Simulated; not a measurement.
# Ru4Pd2, a composed functional: a self-consistent calculation at fixed positions

Program: an electronic-structure code (development build), plane waves with its own PAW datasets. The cell is a known structure type with other elements put in, at an estimated volume. It was generated, and needn't be a real material.

## Input

Lengths are in Å, energies in eV and positions fractional. Keys for the starting density, mixing and convergence are left out.

```yaml
crystal:
  lattice:
    - [0.0, 0.0, 4.963715]
    - [3.054497, -3.054497, 2.481858]
    - [3.054497, 3.054497, -2.481858]
  atoms:
    - { symbol: Ru, position: [0.6635, 0.5, 0.827] }
    - { symbol: Ru, position: [0.1635, 0.173, 0.5] }
    - { symbol: Ru, position: [0.3365, 0.5, 0.173] }
    - { symbol: Ru, position: [0.8365, 0.827, 0.5] }
    - { symbol: Pd, position: [0.25, 0.0, 0.0] }
    - { symbol: Pd, position: [0.75, 0.0, 0.0] }
kpoints:
  mp_grid: { grid: [3, 3, 3], shift: [0, 0, 0] }
magnetization:
  spin_polarized: false
scf:
  occupations: { method: gaussian, width: 0.0189 }
hamiltonian:
  pseudopotentials: { kind: paw }
  xc:
    exchange: hjs_pbesol
    correlation: pbesol
    exx: { coeff: 0.251, omega: 0.272 }
basis:
  ecutwfc: 420
```

## Result

The hybrid ran on the mesh above. Its free energy and density were then corrected to a 5×4×4 mesh, by adding the change that a PBEsol run showed between the two meshes.

- Free energy: -37188.9699 eV per cell, -6198.1616 eV per atom (its zero depends on the PAW datasets)
- Valence electrons: 100
- k-points at the start of the run: 6
- Spin: not polarised

Electrons near each atom are the smooth valence density's integral over a sphere (radii in Å: Ru 1.40, Pd 1.40). The spheres may overlap, only waves up to 11 Å⁻¹ are summed, and the values aren't ionic charges.

| Atom | Electrons |
|---|---|
| Ru 1 | 14.94 |
| Ru 2 | 14.94 |
| Ru 3 | 14.94 |
| Ru 4 | 14.94 |
| Pd 5 | 17.90 |
| Pd 6 | 17.90 |

Long-wave Fourier components of the smooth valence density, as its integral over the cell times exp(-iG·r), in electrons:

| h k l | d, Å | Re | Im |
|---|---|---|---|
| 0 0 1 | 4.320 | 15.6 | 0.00 |
| 0 1 0 | 4.320 | 15.6 | 0.00 |
| 0 1 1 | 3.054 | 5.39 | 0.00 |
| 0 1 -1 | 3.054 | 5.39 | 0.00 |
| 2 1 -1 | 2.482 | 11.9 | 0.00 |
| 1 1 1 | 2.393 | 22.6 | 0.00 |
| 1 -1 -1 | 2.393 | -22.6 | 0.00 |
| 1 0 1 | 2.393 | -22.6 | 0.00 |
| 1 0 -2 | 2.393 | 22.6 | 0.00 |
| 1 1 -2 | 2.393 | -22.6 | 0.00 |
| 1 2 0 | 2.393 | -22.6 | 0.00 |
| 1 2 -1 | 2.393 | 22.6 | 0.00 |
| 1 -1 0 | 2.393 | 22.6 | 0.00 |
| 0 0 2 | 2.160 | 22.1 | 0.00 |

This state isn't known to be the ground state.
